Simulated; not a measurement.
# Rh5B4Eu2, r2SCAN: a self-consistent calculation at fixed positions

Program: an electronic-structure code (development build), plane waves with its own PAW datasets. The cell is a slab in vacuum. It was generated, and needn't be a real material.

## Input

Lengths are in Å, energies in eV and positions fractional. Keys for the starting density, mixing and convergence are left out.

```yaml
crystal:
  lattice:
    - [5.484156, 0.0, 0.0]
    - [-0.144269, -7.481396, 0.0]
    - [0.0, 0.0, 15.915755]
  atoms:
    - { symbol: Rh, position: [0.328055, 0.823798, 0.074701] }
    - { symbol: B, position: [0.344229, 0.848885, 0.218179] }
    - { symbol: B, position: [0.332592, 0.130449, 0.08059] }
    - { symbol: B, position: [0.816016, 0.39842, 0.186986] }
    - { symbol: B, position: [0.337775, 0.563163, 0.105049] }
    - { symbol: Rh, position: [0.566221, 0.344933, 0.088154] }
    - { symbol: Rh, position: [0.073643, 0.393962, 0.072163] }
    - { symbol: Eu, position: [0.83205, 0.996352, 0.139842] }
    - { symbol: Eu, position: [0.847636, 0.675639, 0.014178] }
    - { symbol: Rh, position: [0.066334, 0.622769, 0.199703] }
    - { symbol: Rh, position: [0.557741, 0.621513, 0.194442] }
kpoints:
  mp_grid: { grid: [4, 3, 1], shift: [0.0, 0.5, 0.0] }
magnetization:
  spin_polarized: false
scf:
  occupations: { method: fermi_dirac, width: 0.0475 }
  lower_state_search: standard
hamiltonian:
  pseudopotentials: { kind: paw }
  xc: r2scan
basis:
  ecutwfc: 500
```

## Result

- Free energy: -50243.4679 eV per cell, -4567.5880 eV per atom (its zero depends on the PAW datasets)
- Energy extrapolated to zero smearing: -50243.4156 eV per cell
- Valence electrons: 131
- k-points at the start of the run: 7
- Spin: not polarised

Electrons near each atom are the smooth valence density's integral over a sphere (radii in Å: Rh 1.40, B 1.15, Eu 1.40). The spheres may overlap, only waves up to 11 Å⁻¹ are summed, and the values aren't ionic charges.

| Atom | Electrons |
|---|---|
| Rh 1 | 16.43 |
| B 2 | 2.45 |
| B 3 | 2.50 |
| B 4 | 2.68 |
| B 5 | 3.57 |
| Rh 6 | 16.56 |
| Rh 7 | 16.48 |
| Eu 8 | 14.64 |
| Eu 9 | 14.80 |
| Rh 10 | 16.37 |
| Rh 11 | 16.61 |

Long-wave Fourier components of the smooth valence density, as its integral over the cell times exp(-iG·r), in electrons:

| h k l | d, Å | Re | Im |
|---|---|---|---|
| 0 0 1 | 15.916 | 88.5 | -78.3 |
| 0 0 2 | 7.958 | 11.4 | -84.6 |
| 0 1 0 | 7.481 | -29.6 | 26.5 |
| 0 1 1 | 6.771 | 0.14 | 30.2 |
| 0 1 -1 | 6.771 | -34.9 | -6.13 |
| 1 0 0 | 5.483 | 4.32 | 4.86 |
| 0 1 2 | 5.451 | 8.57 | 4.72 |
| 0 1 -2 | 5.451 | -5.62 | -22.1 |
| 0 0 3 | 5.305 | -23.2 | -39.5 |
| 1 0 1 | 5.184 | 5.55 | 3.61 |
| 1 0 -1 | 5.184 | 2.22 | 2.90 |
| 1 0 2 | 4.515 | 4.01 | 1.18 |
| 1 0 -2 | 4.515 | 3.10 | -2.52 |
| 1 -1 0 | 4.464 | -7.98 | -1.53 |

This state isn't known to be the ground state.
